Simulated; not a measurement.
# Ag2S4Fe2, PBE: a self-consistent calculation at fixed positions

Program: an electronic-structure code (development build), plane waves with its own PAW datasets. The cell is strained, with displaced atoms. It was generated, and needn't be a real material.

## Input

Lengths are in Å, energies in eV and positions fractional. Keys for the starting density, mixing and convergence are left out.

```yaml
crystal:
  lattice:
    - [0.063074, 5.74293, -0.179137]
    - [5.635693, 0.063074, 0.217689]
    - [2.651309, 3.065998, -5.29254]
  atoms:
    - { symbol: Ag, position: [0.051322, 0.022919, 0.988307] }
    - { symbol: Ag, position: [0.716031, 0.20117, 0.511899] }
    - { symbol: S, position: [0.397467, 0.480612, 0.711437] }
    - { symbol: S, position: [0.59992, 0.109866, 0.275165] }
    - { symbol: S, position: [0.864369, 0.818071, 0.797373] }
    - { symbol: S, position: [0.16238, 0.639748, 0.259333] }
    - { symbol: Fe, position: [0.520222, 0.502463, 0.9657] }
    - { symbol: Fe, position: [0.246629, 0.746503, 0.482892] }
kpoints:
  mp_grid: { grid: [4, 4, 4], shift: [0.5, 0.0, 0.0] }
magnetization:
  spin_polarized: false
scf:
  occupations: { method: fermi_dirac, width: 0.0506 }
  lower_state_search: "off"
hamiltonian:
  pseudopotentials: { kind: paw }
  xc: pbe
basis:
  ecutwfc: 420
```

## Result

- Free energy: -27749.6783 eV per cell, -3468.7098 eV per atom (its zero depends on the PAW datasets)
- Energy extrapolated to zero smearing: -27749.6361 eV per cell
- Valence electrons: 94
- k-points at the start of the run: 32
- Spin: not polarised

Electrons near each atom are the smooth valence density's integral over a sphere (radii in Å: Ag 1.40, S 1.32, Fe 1.40). The spheres may overlap, only waves up to 11 Å⁻¹ are summed, and the values aren't ionic charges.

| Atom | Electrons |
|---|---|
| Ag 1 | 17.98 |
| Ag 2 | 18.11 |
| S 3 | 5.42 |
| S 4 | 5.41 |
| S 5 | 5.32 |
| S 6 | 5.42 |
| Fe 7 | 15.64 |
| Fe 8 | 15.96 |

Long-wave Fourier components of the smooth valence density, as its integral over the cell times exp(-iG·r), in electrons:

| h k l | d, Å | Re | Im |
|---|---|---|---|
| 0 0 1 | 5.292 | -1.01 | 3.63 |
| 1 0 1 | 5.180 | 2.65 | -5.40 |
| 0 1 0 | 5.131 | 4.68 | 0.61 |
| 1 0 0 | 4.913 | -3.51 | -1.98 |
| 0 1 1 | 4.814 | -0.97 | -3.48 |
| 1 1 1 | 4.067 | 0.79 | -12.8 |
| 1 -1 0 | 3.964 | -0.85 | -1.55 |
| 1 -1 1 | 3.333 | 51.1 | 9.68 |
| 1 1 0 | 3.242 | 48.0 | 9.76 |
| 1 1 2 | 3.208 | 44.7 | -4.02 |
| 0 1 -1 | 3.098 | -2.02 | 3.22 |
| 1 0 2 | 3.093 | 2.59 | -2.11 |
| 1 -1 -1 | 3.033 | 48.3 | -18.6 |
| 1 0 -1 | 2.924 | 7.54 | -1.19 |

This state isn't known to be the ground state.
